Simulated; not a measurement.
# Co2F4, PBE: a self-consistent calculation at fixed positions

Program: an electronic-structure code (development build), plane waves with its own PAW datasets. The cell matches entry 2103614 of the Crystallography Open Database, at 1.042 times its volume per atom.

## Input

Lengths are in Å, energies in eV and positions fractional. Keys for the starting density, mixing and convergence are left out.

```yaml
crystal:
  lattice:
    - [4.760662, 0.0, 0.0]
    - [0.0, 4.760662, 0.0]
    - [0.0, 0.0, 3.223352]
  atoms:
    - { symbol: Co, position: [0.0, 0.0, 0.0] }
    - { symbol: Co, position: [0.5, 0.5, 0.5] }
    - { symbol: F, position: [0.30341, 0.30341, 0.0] }
    - { symbol: F, position: [0.19659, 0.80341, 0.5] }
    - { symbol: F, position: [0.69659, 0.69659, 0.0] }
    - { symbol: F, position: [0.80341, 0.19659, 0.5] }
kpoints:
  mp_grid: { grid: [4, 4, 6], shift: [0.0, 0.0, 0.0] }
magnetization:
  spin_polarized: false
scf:
  occupations: { method: fermi_dirac }
  lower_state_search: "off"
hamiltonian:
  pseudopotentials: { kind: paw }
  xc: pbe
basis:
  ecutwfc: 420
```

## Result

- Free energy: -13482.8834 eV per cell, -2247.1472 eV per atom (its zero depends on the PAW datasets)
- Energy extrapolated to zero smearing: -13482.7655 eV per cell
- Valence electrons: 62
- k-points at the start of the run: 24
- Spin: not polarised

Electrons near each atom are the smooth valence density's integral over a sphere (radii in Å: Co 1.39, F 0.96). The spheres may overlap, only waves up to 11 Å⁻¹ are summed, and the values aren't ionic charges.

| Atom | Electrons |
|---|---|
| Co 1 | 16.45 |
| Co 2 | 16.45 |
| F 3 | 6.68 |
| F 4 | 6.68 |
| F 5 | 6.68 |
| F 6 | 6.68 |

Long-wave Fourier components of the smooth valence density, as its integral over the cell times exp(-iG·r), in electrons:

| h k l | d, Å | Re | Im |
|---|---|---|---|
| 1 1 0 | 3.366 | 28.6 | 0.00 |
| 1 -1 0 | 3.366 | 28.6 | 0.00 |
| 0 1 1 | 2.669 | 16.8 | 0.00 |
| 0 1 -1 | 2.669 | 16.8 | 0.00 |
| 1 0 1 | 2.669 | 16.8 | 0.00 |
| 1 0 -1 | 2.669 | 16.8 | 0.00 |
| 0 2 0 | 2.380 | 7.37 | 0.00 |
| 2 0 0 | 2.380 | 7.37 | 0.00 |
| 1 1 1 | 2.328 | -16.3 | 0.00 |
| 1 1 -1 | 2.328 | -16.3 | 0.00 |
| 1 -1 1 | 2.328 | 16.3 | 0.00 |
| 1 -1 -1 | 2.328 | 16.3 | 0.00 |
| 1 2 0 | 2.129 | 9.93 | 0.00 |
| 1 -2 0 | 2.129 | -9.93 | 0.00 |

This state isn't known to be the ground state.
